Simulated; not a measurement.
# SrCl2, r2SCAN: a self-consistent calculation at fixed positions

Program: an electronic-structure code (development build), plane waves with its own PAW datasets. The cell is disordered. It was generated, and needn't be a real material.

## Input

Lengths are in Å, energies in eV and positions fractional. Keys for the starting density, mixing and convergence are left out.

```yaml
crystal:
  lattice:
    - [4.638161, -0.196571, 0.265424]
    - [-0.182601, 4.869466, 0.125105]
    - [-1.113161, 0.452233, 3.919959]
  atoms:
    - { symbol: Sr, position: [0.584013, 0.920936, 0.598069] }
    - { symbol: Cl, position: [0.29981, 0.356785, 0.952026] }
    - { symbol: Cl, position: [0.954445, 0.477708, 0.358738] }
kpoints:
  mp_grid: { grid: [4, 4, 5], shift: [0.0, 0.5, 0.0] }
magnetization:
  spin_polarized: false
scf:
  occupations: { method: fermi_dirac }
  lower_state_search: "off"
hamiltonian:
  pseudopotentials: { kind: paw }
  xc: r2scan
basis:
  ecutwfc: 500
```

## Result

- Free energy: -5727.4356 eV per cell, -1909.1452 eV per atom (its zero depends on the PAW datasets)
- Energy extrapolated to zero smearing: -5727.4355 eV per cell
- Valence electrons: 24
- k-points at the start of the run: 40
- Spin: not polarised

Electrons near each atom are the smooth valence density's integral over a sphere (radii in Å: Sr 1.40, Cl 1.28). The spheres may overlap, only waves up to 11 Å⁻¹ are summed, and the values aren't ionic charges.

| Atom | Electrons |
|---|---|
| Sr 1 | 7.86 |
| Cl 2 | 6.25 |
| Cl 3 | 6.25 |

Long-wave Fourier components of the smooth valence density, as its integral over the cell times exp(-iG·r), in electrons:

| h k l | d, Å | Re | Im |
|---|---|---|---|
| 0 1 0 | 4.817 | -3.04 | -1.92 |
| 1 0 0 | 4.530 | -2.28 | -0.18 |
| 0 0 1 | 3.964 | -3.31 | 1.11 |
| 1 -1 0 | 3.382 | -2.88 | 5.05 |
| 1 0 -1 | 3.357 | -0.61 | -0.58 |
| 0 1 1 | 3.280 | -4.36 | 0.25 |
| 1 1 0 | 3.224 | -10.7 | 1.79 |
| 1 -1 -1 | 2.966 | 10.3 | -4.01 |
| 0 1 -1 | 2.881 | -2.25 | -8.15 |
| 1 0 1 | 2.711 | 0.49 | -9.59 |
| 1 1 -1 | 2.583 | 4.84 | 3.49 |
| 1 1 1 | 2.427 | 1.57 | 1.68 |
| 0 2 0 | 2.409 | 3.47 | 5.63 |
| 1 -1 1 | 2.303 | 2.50 | -0.13 |

This state isn't known to be the ground state.
